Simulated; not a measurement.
# Be2Ta, r2SCAN: a self-consistent calculation at fixed positions

Program: an electronic-structure code (development build), plane waves with its own PAW datasets. The cell is a known structure type with other elements put in, at an estimated volume. It was generated, and needn't be a real material.

## Input

Lengths are in Å, energies in eV and positions fractional. Keys for the starting density, mixing and convergence are left out.

```yaml
crystal:
  lattice:
    - [0.0, 2.647194, 2.647194]
    - [2.647194, 0.0, 2.647194]
    - [2.647194, 2.647194, 0.0]
  atoms:
    - { symbol: Be, position: [0.25, 0.25, 0.25] }
    - { symbol: Be, position: [0.75, 0.75, 0.75] }
    - { symbol: Ta, position: [0.0, 0.0, 0.0] }
kpoints:
  mp_grid: { grid: [6, 6, 6], shift: [0.0, 0.0, 0.0] }
magnetization:
  spin_polarized: false
scf:
  occupations: { method: fermi_dirac }
  lower_state_search: "off"
hamiltonian:
  pseudopotentials: { kind: paw }
  xc: r2scan
basis:
  ecutwfc: 500
```

## Result

- Free energy: -10127.6134 eV per cell, -3375.8711 eV per atom (its zero depends on the PAW datasets)
- Energy extrapolated to zero smearing: -10127.5952 eV per cell
- Valence electrons: 17
- k-points at the start of the run: 16
- Spin: not polarised

Electrons near each atom are the smooth valence density's integral over a sphere (radii in Å: Be 1.31, Ta 1.40). The spheres may overlap, only waves up to 11 Å⁻¹ are summed, and the values aren't ionic charges.

| Atom | Electrons |
|---|---|
| Be 1 | 2.55 |
| Be 2 | 2.55 |
| Ta 3 | 11.54 |

Long-wave Fourier components of the smooth valence density, as its integral over the cell times exp(-iG·r), in electrons:

| h k l | d, Å | Re | Im |
|---|---|---|---|
| 0 1 0 | 3.057 | 6.66 | 0.00 |
| 1 0 0 | 3.057 | 6.66 | 0.00 |
| 1 1 1 | 3.057 | 6.66 | 0.00 |
| 0 0 1 | 3.057 | 6.66 | 0.00 |
| 0 1 1 | 2.647 | 4.74 | 0.00 |
| 1 0 1 | 2.647 | 4.74 | 0.00 |
| 1 1 0 | 2.647 | 4.74 | 0.00 |
| 1 2 1 | 1.872 | 3.03 | 0.00 |
| 1 -1 0 | 1.872 | 3.03 | 0.00 |
| 2 1 1 | 1.872 | 3.03 | 0.00 |
| 0 1 -1 | 1.872 | 3.03 | 0.00 |
| 1 0 -1 | 1.872 | 3.03 | 0.00 |
| 1 1 2 | 1.872 | 3.03 | 0.00 |
| 0 2 1 | 1.596 | 1.93 | 0.00 |

This state isn't known to be the ground state.
